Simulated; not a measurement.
# N4Y, r2SCAN: a self-consistent calculation at fixed positions

Program: an electronic-structure code (development build), plane waves with its own PAW datasets. The cell is a known structure type with other elements put in, at an estimated volume. It was generated, and needn't be a real material.

## Input

Lengths are in Å, energies in eV and positions fractional. Keys for the starting density, mixing and convergence are left out.

```yaml
crystal:
  lattice:
    - [0.0, 3.995618, 0.0]
    - [3.995618, 0.0, 0.0]
    - [1.997809, 1.997809, -4.987268]
  atoms:
    - { symbol: "N", position: [0.75, 0.25, 0.5] }
    - { symbol: "N", position: [0.25, 0.75, 0.5] }
    - { symbol: "N", position: [0.39572, 0.39572, 0.20856] }
    - { symbol: "N", position: [0.60428, 0.60428, 0.79144] }
    - { symbol: "Y", position: [0.0, 0.0, 0.0] }
kpoints:
  mp_grid: { grid: [5, 5, 4], shift: [0.5, 0.5, 0.0] }
magnetization:
  spin_polarized: false
scf:
  occupations: { method: fermi_dirac }
  lower_state_search: "off"
hamiltonian:
  pseudopotentials: { kind: paw }
  xc: r2scan
basis:
  ecutwfc: 500
```

## Result

- Free energy: -5385.1287 eV per cell, -1077.0257 eV per atom (its zero depends on the PAW datasets)
- Energy extrapolated to zero smearing: -5385.0681 eV per cell
- Valence electrons: 31
- k-points at the start of the run: 33
- Spin: not polarised

Electrons near each atom are the smooth valence density's integral over a sphere (radii in Å: N 1.02, Y 1.40). The spheres may overlap, only waves up to 11 Å⁻¹ are summed, and the values aren't ionic charges.

| Atom | Electrons |
|---|---|
| N 1 | 4.14 |
| N 2 | 4.14 |
| N 3 | 4.24 |
| N 4 | 4.24 |
| Y 5 | 8.41 |

Long-wave Fourier components of the smooth valence density, as its integral over the cell times exp(-iG·r), in electrons:

| h k l | d, Å | Re | Im |
|---|---|---|---|
| 0 0 1 | 4.987 | 1.27 | 0.00 |
| 0 1 0 | 3.709 | 0.20 | 0.00 |
| 0 1 1 | 3.709 | 0.20 | 0.00 |
| 1 0 0 | 3.709 | 0.20 | 0.00 |
| 1 0 1 | 3.709 | 0.20 | 0.00 |
| 1 1 1 | 2.825 | 4.79 | 0.00 |
| 1 -1 0 | 2.825 | 4.79 | 0.00 |
| 0 1 2 | 2.556 | 6.36 | 0.00 |
| 0 1 -1 | 2.556 | 6.36 | 0.00 |
| 1 0 2 | 2.556 | 6.36 | 0.00 |
| 1 0 -1 | 2.556 | 6.36 | 0.00 |
| 0 0 2 | 2.494 | 4.59 | 0.00 |
| 1 1 0 | 2.458 | 10.6 | 0.00 |
| 1 1 2 | 2.458 | 10.6 | 0.00 |

This state isn't known to be the ground state.
